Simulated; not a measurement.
# Au7Sr4Si8, a composed functional: a self-consistent calculation at fixed positions

Program: an electronic-structure code (development build), plane waves with its own PAW datasets. The cell is a crystal's, with a point defect. It was generated, and needn't be a real material.

## Input

Lengths are in Å, energies in eV and positions fractional. Keys for the starting density, mixing and convergence are left out.

```yaml
crystal:
  lattice:
    - [-2.291613, 2.493712, 5.152514]
    - [6.620407, 2.426906, 5.071654]
    - [2.224807, 6.475423, -4.747877]
  atoms:
    - { symbol: Au, position: [0.005656, 0.143933, 0.633559] }
    - { symbol: Au, position: [0.492974, 0.618647, 0.610819] }
    - { symbol: Au, position: [0.515853, 0.101779, 0.145075] }
    - { symbol: Au, position: [0.999078, 0.603787, 0.11665] }
    - { symbol: Au, position: [0.51471, 0.872592, 0.872384] }
    - { symbol: Au, position: [0.534725, 0.363991, 0.3767] }
    - { symbol: Au, position: [0.036735, 0.874252, 0.384806] }
    - { symbol: Sr, position: [0.012792, 0.984846, 0.999243] }
    - { symbol: Sr, position: [0.513664, 0.504018, 0.986711] }
    - { symbol: Sr, position: [0.505408, 0.973627, 0.514835] }
    - { symbol: Sr, position: [0.985222, 0.493593, 0.486254] }
    - { symbol: Si, position: [0.892592, 0.1795, 0.324114] }
    - { symbol: Si, position: [0.367403, 0.683217, 0.309843] }
    - { symbol: Si, position: [0.364076, 0.17593, 0.81065] }
    - { symbol: Si, position: [0.84195, 0.699722, 0.808215] }
    - { symbol: Si, position: [0.146701, 0.329552, 0.205832] }
    - { symbol: Si, position: [0.67208, 0.808783, 0.196874] }
    - { symbol: Si, position: [0.628428, 0.317138, 0.664576] }
    - { symbol: Si, position: [0.126789, 0.80896, 0.679676] }
kpoints:
  mp_grid: { grid: [3, 3, 3], shift: [0.0, 0.5, 0.0] }
magnetization:
  spin_polarized: false
scf:
  occupations: { method: fermi_dirac, width: 0.0181 }
  lower_state_search: "off"
hamiltonian:
  pseudopotentials: { kind: paw }
  xc: { exchange: { rpw86: 0.21, slater: 0.79 }, correlation: lyp }
basis:
  ecutwfc: 420
```

## Result

- Free energy: -108586.8477 eV per cell, -5715.0972 eV per atom (its zero depends on the PAW datasets)
- Energy extrapolated to zero smearing: -108586.8425 eV per cell
- Valence electrons: 205
- k-points at the start of the run: 14
- Spin: not polarised

Electrons near each atom are the smooth valence density's integral over a sphere (radii in Å: Au 1.40, Sr 1.40, Si 1.40). The spheres may overlap, only waves up to 11 Å⁻¹ are summed, and the values aren't ionic charges.

| Atom | Electrons |
|---|---|
| Au 1 | 18.09 |
| Au 2 | 18.10 |
| Au 3 | 17.96 |
| Au 4 | 18.15 |
| Au 5 | 18.11 |
| Au 6 | 18.14 |
| Au 7 | 18.13 |
| Sr 8 | 8.05 |
| Sr 9 | 8.04 |
| Sr 10 | 8.13 |
| Sr 11 | 8.10 |
| Si 12 | 3.50 |
| Si 13 | 3.47 |
| Si 14 | 3.31 |
| Si 15 | 3.48 |
| Si 16 | 3.48 |
| Si 17 | 3.48 |
| Si 18 | 3.58 |
| Si 19 | 3.41 |

Long-wave Fourier components of the smooth valence density, as its integral over the cell times exp(-iG·r), in electrons:

| h k l | d, Å | Re | Im |
|---|---|---|---|
| 0 1 0 | 8.091 | 11.0 | 12.8 |
| 0 0 1 | 7.902 | -16.3 | -12.1 |
| 0 1 1 | 6.268 | -0.22 | 18.5 |
| 1 1 0 | 5.606 | 10.9 | 2.67 |
| 1 0 0 | 5.566 | -15.9 | 2.89 |
| 1 0 -1 | 5.393 | -8.89 | 12.4 |
| 0 1 -1 | 5.189 | 15.9 | 2.69 |
| 1 1 -1 | 5.015 | -83.3 | 4.56 |
| 1 1 1 | 4.229 | 6.47 | 16.6 |
| 1 -1 -1 | 4.098 | 19.0 | -17.4 |
| 0 2 0 | 4.045 | 16.8 | -9.50 |
| 1 2 0 | 4.019 | -3.79 | -13.1 |
| 1 0 1 | 4.009 | -6.40 | -6.49 |
| 1 -1 0 | 3.975 | 2.29 | -9.11 |

This state isn't known to be the ground state.
